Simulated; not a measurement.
# Fe8S8, PBE: a self-consistent calculation at fixed positions

Program: an electronic-structure code (development build), plane waves with its own PAW datasets. The cell is strained, with displaced atoms. It was generated, and needn't be a real material.

## Input

Lengths are in Å, energies in eV and positions fractional. Keys for the starting density, mixing and convergence are left out.

```yaml
crystal:
  lattice:
    - [3.574244, 0.207821, -5.73455]
    - [-3.423848, 6.189824, -0.124144]
    - [3.265689, -0.212303, 5.551762]
  atoms:
    - { symbol: Fe, position: [0.004099, 0.021953, 0.018656] }
    - { symbol: Fe, position: [0.980928, 0.493287, 0.996682] }
    - { symbol: Fe, position: [0.502738, 0.000241, 0.515164] }
    - { symbol: Fe, position: [0.48701, 0.496513, 0.511322] }
    - { symbol: Fe, position: [0.243317, 0.997149, 0.758436] }
    - { symbol: Fe, position: [0.236652, 0.487743, 0.741732] }
    - { symbol: Fe, position: [0.779166, 0.005369, 0.254856] }
    - { symbol: Fe, position: [0.74514, 0.515313, 0.262543] }
    - { symbol: S, position: [0.056335, 0.329633, 0.331489] }
    - { symbol: S, position: [0.035905, 0.820707, 0.301248] }
    - { symbol: S, position: [0.543376, 0.333337, 0.776235] }
    - { symbol: S, position: [0.52229, 0.835377, 0.784736] }
    - { symbol: S, position: [0.450414, 0.161294, 0.211217] }
    - { symbol: S, position: [0.478458, 0.698659, 0.224885] }
    - { symbol: S, position: [0.969248, 0.167436, 0.70542] }
    - { symbol: S, position: [0.945224, 0.671034, 0.711794] }
kpoints:
  mp_grid: { grid: [4, 3, 4], shift: [0.0, 0.0, 0.0] }
magnetization:
  spin_polarized: false
scf:
  occupations: { method: fermi_dirac }
  lower_state_search: "off"
hamiltonian:
  pseudopotentials: { kind: paw }
  xc: pbe
basis:
  ecutwfc: 420
```

## Result

- Free energy: -43060.4635 eV per cell, -2691.2790 eV per atom (its zero depends on the PAW datasets)
- Energy extrapolated to zero smearing: -43060.0151 eV per cell
- Valence electrons: 176
- k-points at the start of the run: 26
- Spin: not polarised

Electrons near each atom are the smooth valence density's integral over a sphere (radii in Å: Fe 1.40, S 1.32). The spheres may overlap, only waves up to 11 Å⁻¹ are summed, and the values aren't ionic charges.

| Atom | Electrons |
|---|---|
| Fe 1 | 15.59 |
| Fe 2 | 15.52 |
| Fe 3 | 15.74 |
| Fe 4 | 15.71 |
| Fe 5 | 15.75 |
| Fe 6 | 15.81 |
| Fe 7 | 15.79 |
| Fe 8 | 15.58 |
| S 9 | 5.57 |
| S 10 | 5.42 |
| S 11 | 5.45 |
| S 12 | 5.42 |
| S 13 | 5.37 |
| S 14 | 5.37 |
| S 15 | 5.43 |
| S 16 | 5.37 |

Long-wave Fourier components of the smooth valence density, as the integral over the cell of the density times exp(-iG·r), in electrons:

| h k l | d, Å | Re | Im |
|---|---|---|---|
| 0 1 0 | 6.175 | 0.94 | -2.26 |
| 1 0 -1 | 5.626 | -0.79 | 4.76 |
| 1 0 0 | 5.461 | 3.59 | -0.10 |
| 1 -1 0 | 5.315 | 4.30 | 1.22 |
| 0 1 -1 | 5.260 | 0.38 | 0.97 |
| 0 0 1 | 5.102 | -3.95 | 1.52 |
| 1 1 -1 | 4.317 | 0.41 | -2.35 |
| 1 -1 -1 | 4.017 | -1.14 | 3.30 |
| 1 1 0 | 3.448 | -0.95 | -3.85 |
| 1 -1 1 | 3.416 | -0.33 | -7.14 |
| 0 2 -1 | 3.404 | 5.34 | -5.32 |
| 1 -2 0 | 3.338 | -2.97 | 4.12 |
| 2 0 -1 | 3.300 | -5.56 | 0.72 |
| 0 1 1 | 3.277 | 4.16 | -3.33 |

This state isn't known to be the ground state. Spin polarisation was switched off, and a magnetic state may lie much lower.
